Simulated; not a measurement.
# B4Pr2Ga4, a composed functional: a self-consistent calculation at fixed positions

Program: an electronic-structure code (development build), plane waves with its own PAW datasets. The cell is a known structure type with other elements put in, at an estimated volume. It was generated, and needn't be a real material.

## Input

Lengths are in Å, energies in eV and positions fractional. Keys for the starting density, mixing and convergence are left out.

```yaml
crystal:
  lattice:
    - [6.015164, 0.0, 0.0]
    - [0.0, 6.015164, 0.0]
    - [0.0, 0.0, 4.264213]
  atoms:
    - { symbol: B, position: [0.1601, 0.6601, 0.5] }
    - { symbol: B, position: [0.3399, 0.1601, 0.5] }
    - { symbol: B, position: [0.8399, 0.3399, 0.5] }
    - { symbol: B, position: [0.6601, 0.8399, 0.5] }
    - { symbol: Pr, position: [0.0, 0.0, 0.0] }
    - { symbol: Pr, position: [0.5, 0.5, 0.0] }
    - { symbol: Ga, position: [0.3618, 0.8618, 0.5] }
    - { symbol: Ga, position: [0.1382, 0.3618, 0.5] }
    - { symbol: Ga, position: [0.6382, 0.1382, 0.5] }
    - { symbol: Ga, position: [0.8618, 0.6382, 0.5] }
kpoints:
  mp_grid: { grid: [3, 3, 4], shift: [0.0, 0.0, 0.0] }
magnetization:
  spin_polarized: false
scf:
  occupations: { method: gaussian, width: 0.0788 }
  lower_state_search: standard
hamiltonian:
  pseudopotentials: { kind: paw }
  xc: { exchange: r2scan, correlation: pbesol }
basis:
  ecutwfc: 500
```

## Result

- Free energy: -29716.1590 eV per cell, -2971.6159 eV per atom (its zero depends on the PAW datasets)
- Energy extrapolated to zero smearing: -29716.1260 eV per cell
- Valence electrons: 90
- k-points at the start of the run: 19 (the crystal's symmetry wasn't imposed)
- Spin: not polarised

Electrons near each atom are the smooth valence density's integral over a sphere (radii in Å: B 1.15, Pr 1.40, Ga 1.40). The spheres may overlap, only waves up to 11 Å⁻¹ are summed, and the values aren't ionic charges.

| Atom | Electrons |
|---|---|
| B 1 | 3.71 |
| B 2 | 3.71 |
| B 3 | 3.71 |
| B 4 | 3.71 |
| Pr 5 | 10.37 |
| Pr 6 | 10.37 |
| Ga 7 | 13.61 |
| Ga 8 | 13.61 |
| Ga 9 | 13.61 |
| Ga 10 | 13.61 |

Long-wave Fourier components of the smooth valence density, as its integral over the cell times exp(-iG·r), in electrons:

| h k l | d, Å | Re | Im |
|---|---|---|---|
| 0 0 1 | 4.264 | -35.1 | 0.00 |
| 1 1 0 | 4.253 | -3.88 | 0.00 |
| 1 -1 0 | 4.253 | -3.89 | 0.00 |
| 1 1 1 | 3.011 | 28.2 | 0.00 |
| 1 1 -1 | 3.011 | 28.2 | 0.00 |
| 1 -1 1 | 3.011 | 28.1 | 0.00 |
| 1 -1 -1 | 3.011 | 28.1 | 0.00 |
| 0 2 0 | 3.008 | 2.26 | 0.00 |
| 2 0 0 | 3.008 | 2.26 | 0.00 |
| 1 2 0 | 2.690 | 21.7 | 0.00 |
| 1 -2 0 | 2.690 | -21.7 | 0.00 |
| 2 1 0 | 2.690 | -21.7 | 0.00 |
| 2 -1 0 | 2.690 | 21.7 | 0.00 |
| 0 2 1 | 2.458 | 15.2 | 0.00 |

This state isn't known to be the ground state.
